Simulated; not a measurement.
# Co2As2, PBE +U: a self-consistent calculation at fixed positions

Program: an electronic-structure code (development build), plane waves with its own PAW datasets. The cell is a known structure type with other elements put in, at an estimated volume. It was generated, and needn't be a real material.

## Input

Lengths are in Å, energies in eV and positions fractional. Keys for the starting density, mixing and convergence are left out.

```yaml
crystal:
  lattice:
    - [5.07425017, 2.53712509, 2.53712509]
    - [2.53712509, 5.07425017, 2.53712509]
    - [2.53712509, 2.53712509, 5.07425017]
  atoms:
    - { symbol: Co, position: [0.0, 0.0, 0.0], spin: 4.0 }
    - { symbol: Co, position: [0.5, 0.5, 0.5], spin: 4.0 }
    - { symbol: As, position: [0.25, 0.25, 0.25] }
    - { symbol: As, position: [0.75, 0.75, 0.75] }
kpoints:
  mp_grid: { grid: [6, 6, 6], shift: [0.5, 0.5, 0.5] }
magnetization:
  spin_polarized: true
scf:
  occupations: { method: fermi_dirac }
hamiltonian:
  pseudopotentials: { kind: paw }
  xc: pbe
  hubbard:
    projectors: all-electron-ortho-atomic
    sites: [{ species: Co, l: d, u_eff: 2.97 }]
basis:
  ecutwfc: 420
```

## Result

- Free energy: -19960.3384 eV per cell, -4990.0846 eV per atom (its zero depends on the PAW datasets)
- Energy extrapolated to zero smearing: -19960.3024 eV per cell
- Valence electrons: 64
- k-points at the start of the run: 108 (the crystal's symmetry wasn't imposed)
- Spin: collinear
- Total spin moment of the cell: about 3.3 μB

Electrons near each atom are the smooth valence density's integral over a sphere (radii in Å: Co 1.39, As 1.40). The spheres may overlap, only waves up to 11 Å⁻¹ are summed, and the values aren't ionic charges. The spin moments are the program's own, from other spheres that don't overlap.

| Atom | Electrons | Spin moment, μB |
|---|---|---|
| Co 1 | 16.48 | 1.78 |
| Co 2 | 16.48 | 1.78 |
| As 3 | 14.12 | -0.10 |
| As 4 | 14.12 | -0.10 |

Long-wave Fourier components of the smooth valence density, as the integral over the cell of the density times exp(-iG·r), in electrons:

| h k l | d, Å | Re | Im |
|---|---|---|---|
| 0 1 0 | 3.060 | -0.03 | 0.00 |
| 0 0 1 | 3.060 | 0.03 | 0.00 |
| 2 2 2 | 2.930 | 5.07 | 0.00 |
| 0 1 1 | 2.930 | 5.08 | 0.00 |
| 1 0 1 | 2.930 | 5.07 | 0.00 |
| 1 1 0 | 2.930 | 5.07 | 0.00 |
| 1 2 1 | 2.537 | 40.5 | 0.00 |
| 2 1 1 | 2.537 | 40.6 | 0.00 |
| 1 1 2 | 2.537 | 40.5 | 0.00 |
| 2 2 1 | 2.328 | -0.06 | 0.00 |
| 2 1 2 | 2.328 | 0.06 | 0.00 |
| 2 3 2 | 1.953 | -0.16 | 0.00 |
| 2 2 3 | 1.953 | 0.16 | 0.00 |
| 2 3 3 | 1.794 | 30.1 | 0.00 |

This state isn't known to be the ground state.
